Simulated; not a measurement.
# Ge4N4O2, a composed functional: a self-consistent calculation at fixed positions

Program: an electronic-structure code (development build), plane waves with its own PAW datasets. The cell matches entry 1001306 of the Crystallography Open Database, at 1.008 times its volume per atom.

## Input

Lengths are in Å, energies in eV and positions fractional. Keys for the starting density, mixing and convergence are left out.

```yaml
crystal:
  lattice:
    - [4.67168815, 2.88414192, 0.0]
    - [4.67168815, -2.88414192, 0.0]
    - [0.0, 0.0, -5.11945219]
  atoms:
    - { symbol: Ge, position: [0.321, 0.027, 0.659] }
    - { symbol: Ge, position: [0.679, 0.973, 0.159] }
    - { symbol: Ge, position: [0.973, 0.679, 0.659] }
    - { symbol: Ge, position: [0.027, 0.321, 0.159] }
    - { symbol: "N", position: [0.342, 0.066, 0.319] }
    - { symbol: "N", position: [0.658, 0.934, 0.819] }
    - { symbol: "N", position: [0.934, 0.658, 0.319] }
    - { symbol: "N", position: [0.066, 0.342, 0.819] }
    - { symbol: O, position: [0.259, 0.741, 0.77] }
    - { symbol: O, position: [0.741, 0.259, 0.27] }
kpoints:
  mp_grid: { grid: [4, 4, 4], shift: [0.0, 0.0, 0.5] }
magnetization:
  spin_polarized: false
scf:
  occupations: { method: fermi_dirac }
  lower_state_search: "off"
hamiltonian:
  pseudopotentials: { kind: paw }
  xc: { exchange: slater, correlation: pbe }
basis:
  ecutwfc: 420
```

## Result

- Free energy: -19285.7559 eV per cell, -1928.5756 eV per atom (its zero depends on the PAW datasets)
- Energy extrapolated to zero smearing: -19285.7559 eV per cell
- Valence electrons: 88
- k-points at the start of the run: 14
- Spin: not polarised

Electrons near each atom are the smooth valence density's integral over a sphere (radii in Å: Ge 1.40, N 1.02, O 0.95). The spheres may overlap, only waves up to 11 Å⁻¹ are summed, and the values aren't ionic charges.

| Atom | Electrons |
|---|---|
| Ge 1 | 14.40 |
| Ge 2 | 14.40 |
| Ge 3 | 14.40 |
| Ge 4 | 14.40 |
| N 5 | 5.09 |
| N 6 | 5.09 |
| N 7 | 5.09 |
| N 8 | 5.09 |
| O 9 | 5.63 |
| O 10 | 5.63 |

Long-wave Fourier components of the smooth valence density, as its integral over the cell times exp(-iG·r), in electrons:

| h k l | d, Å | Re | Im |
|---|---|---|---|
| 0 1 0 | 4.908 | 15.4 | 0.00 |
| 1 0 0 | 4.908 | 15.4 | 0.00 |
| 1 1 0 | 4.672 | -30.1 | 0.00 |
| 0 1 1 | 3.543 | -19.2 | -8.33 |
| 0 1 -1 | 3.543 | 19.2 | -8.33 |
| 1 0 1 | 3.543 | 19.2 | 8.33 |
| 1 0 -1 | 3.543 | -19.2 | 8.33 |
| 1 -1 0 | 2.884 | -20.9 | 0.00 |
| 1 2 0 | 2.740 | -28.4 | 0.00 |
| 2 1 0 | 2.740 | -28.4 | 0.00 |
| 0 0 2 | 2.560 | -29.8 | -20.5 |
| 1 -1 1 | 2.513 | 16.6 | 22.9 |
| 1 -1 -1 | 2.513 | -16.6 | 22.9 |
| 0 2 0 | 2.454 | -0.75 | 0.00 |

This state isn't known to be the ground state.
